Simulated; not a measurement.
# IrZr, PBE with spin-orbit coupling: a self-consistent calculation at fixed positions

Program: an electronic-structure code (development build), plane waves with its own PAW datasets. The cell is a known structure type with other elements put in, at an estimated volume. It was generated, and needn't be a real material.

## Input

Lengths are in Å, energies in eV and positions fractional. Keys for the starting density, mixing and convergence are left out.

```yaml
crystal:
  lattice:
    - [3.24071822, 0.0, 0.0]
    - [0.0, 3.24071822, 0.0]
    - [0.0, 0.0, 3.24071822]
  atoms:
    - { symbol: Ir, position: [0.0, 0.0, 0.0], spin: 1, spin_axis: [-0.28898, -0.36136, -0.88651] }
    - { symbol: Zr, position: [0.5, 0.5, 0.5] }
kpoints:
  mp_grid: { grid: [6, 6, 6], shift: [0.0, 0.0, 0.0] }
magnetization:
  noncollinear: true
  spin_orbit: true
scf:
  occupations: { method: fermi_dirac, width: 0.0125 }
hamiltonian:
  pseudopotentials: { kind: paw_fr }
  xc: pbe
basis:
  ecutwfc: 420
```

## Result

- Free energy: -16153.3411 eV per cell, -8076.6705 eV per atom (its zero depends on the PAW datasets)
- Energy extrapolated to zero smearing: -16153.3405 eV per cell
- Valence electrons: 29
- k-points at the start of the run: 112
- Spin: spinor wavefunctions, with every site's spin moment under 0.01 μB

Electrons near each atom are the smooth valence density's integral over a sphere (radii in Å: Ir 1.40, Zr 1.40). The spheres may overlap, only waves up to 11 Å⁻¹ are summed, and the values aren't ionic charges.

| Atom | Electrons |
|---|---|
| Ir 1 | 16.13 |
| Zr 2 | 10.25 |

Long-wave Fourier components of the smooth valence density, as its integral over the cell times exp(-iG·r), in electrons:

| h k l | d, Å | Re | Im |
|---|---|---|---|
| 0 0 1 | 3.241 | 4.27 | 0.00 |
| 0 1 0 | 3.241 | 4.27 | 0.00 |
| 1 0 0 | 3.241 | 4.27 | 0.00 |
| 0 1 1 | 2.292 | 11.1 | 0.00 |
| 0 1 -1 | 2.292 | 11.1 | 0.00 |
| 1 0 1 | 2.292 | 11.1 | 0.00 |
| 1 0 -1 | 2.292 | 11.1 | 0.00 |
| 1 1 0 | 2.292 | 11.1 | 0.00 |
| 1 -1 0 | 2.292 | 11.1 | 0.00 |
| 1 1 1 | 1.871 | 2.16 | 0.00 |
| 1 1 -1 | 1.871 | 2.16 | 0.00 |
| 1 -1 1 | 1.871 | 2.16 | 0.00 |
| 1 -1 -1 | 1.871 | 2.16 | 0.00 |
| 0 0 2 | 1.620 | 5.40 | 0.00 |

This state isn't known to be the ground state.
